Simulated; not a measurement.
# Cs4S6, r2SCAN: a self-consistent calculation at fixed positions

Program: an electronic-structure code (development build), plane waves with its own PAW datasets. The cell is a known structure type with other elements put in, at an estimated volume. It was generated, and needn't be a real material.

## Input

Lengths are in Å, energies in eV and positions fractional. Keys for the starting density, mixing and convergence are left out.

```yaml
crystal:
  lattice:
    - [3.932906, 5.596846, 0.0]
    - [3.932906, -5.596846, 0.0]
    - [0.0, 0.0, -8.127841]
  atoms:
    - { symbol: Cs, position: [0.5735, 0.4265, 0.3256] }
    - { symbol: Cs, position: [0.4265, 0.5735, 0.8256] }
    - { symbol: Cs, position: [0.0987, 0.9013, 0.0452] }
    - { symbol: Cs, position: [0.9013, 0.0987, 0.5452] }
    - { symbol: S, position: [0.7895, 0.2105, 0.0] }
    - { symbol: S, position: [0.2105, 0.7895, 0.5] }
    - { symbol: S, position: [0.0644, 0.397, 0.1651] }
    - { symbol: S, position: [0.9356, 0.603, 0.6651] }
    - { symbol: S, position: [0.603, 0.9356, 0.1651] }
    - { symbol: S, position: [0.397, 0.0644, 0.6651] }
kpoints:
  mp_grid: { grid: [3, 3, 3], shift: [0.0, 0.0, 0.5] }
magnetization:
  spin_polarized: false
scf:
  occupations: { method: methfessel_paxton, width: 0.213 }
  lower_state_search: "off"
hamiltonian:
  pseudopotentials: { kind: paw }
  xc: r2scan
basis:
  ecutwfc: 500
```

## Result

- Free energy: -28187.4492 eV per cell, -2818.7449 eV per atom (its zero depends on the PAW datasets)
- Energy extrapolated to zero smearing: -28187.4492 eV per cell
- Valence electrons: 72
- k-points at the start of the run: 8
- Spin: not polarised

Electrons near each atom are the smooth valence density's integral over a sphere (radii in Å: Cs 1.40, S 1.32). The spheres may overlap, only waves up to 11 Å⁻¹ are summed, and the values aren't ionic charges.

| Atom | Electrons |
|---|---|
| Cs 1 | 6.68 |
| Cs 2 | 6.68 |
| Cs 3 | 6.69 |
| Cs 4 | 6.69 |
| S 5 | 5.12 |
| S 6 | 5.12 |
| S 7 | 5.18 |
| S 8 | 5.18 |
| S 9 | 5.18 |
| S 10 | 5.18 |

Long-wave Fourier components of the smooth valence density, as its integral over the cell times exp(-iG·r), in electrons:

| h k l | d, Å | Re | Im |
|---|---|---|---|
| 0 1 0 | 6.436 | 2.72 | 0.00 |
| 1 0 0 | 6.436 | 2.72 | 0.00 |
| 1 -1 0 | 5.597 | -6.33 | 0.00 |
| 0 1 1 | 5.046 | -4.38 | -0.58 |
| 0 1 -1 | 5.046 | 4.38 | -0.58 |
| 1 0 1 | 5.046 | 4.38 | 0.58 |
| 1 0 -1 | 5.046 | -4.38 | 0.58 |
| 1 -1 1 | 4.610 | 2.35 | 5.77 |
| 1 -1 -1 | 4.610 | -2.35 | 5.77 |
| 0 0 2 | 4.064 | 2.49 | -11.1 |
| 1 1 0 | 3.933 | 10.7 | 0.00 |
| 0 1 2 | 3.436 | 10.2 | -9.41 |
| 0 1 -2 | 3.436 | 10.2 | 9.41 |
| 1 0 2 | 3.436 | 10.2 | -9.41 |

This state isn't known to be the ground state.
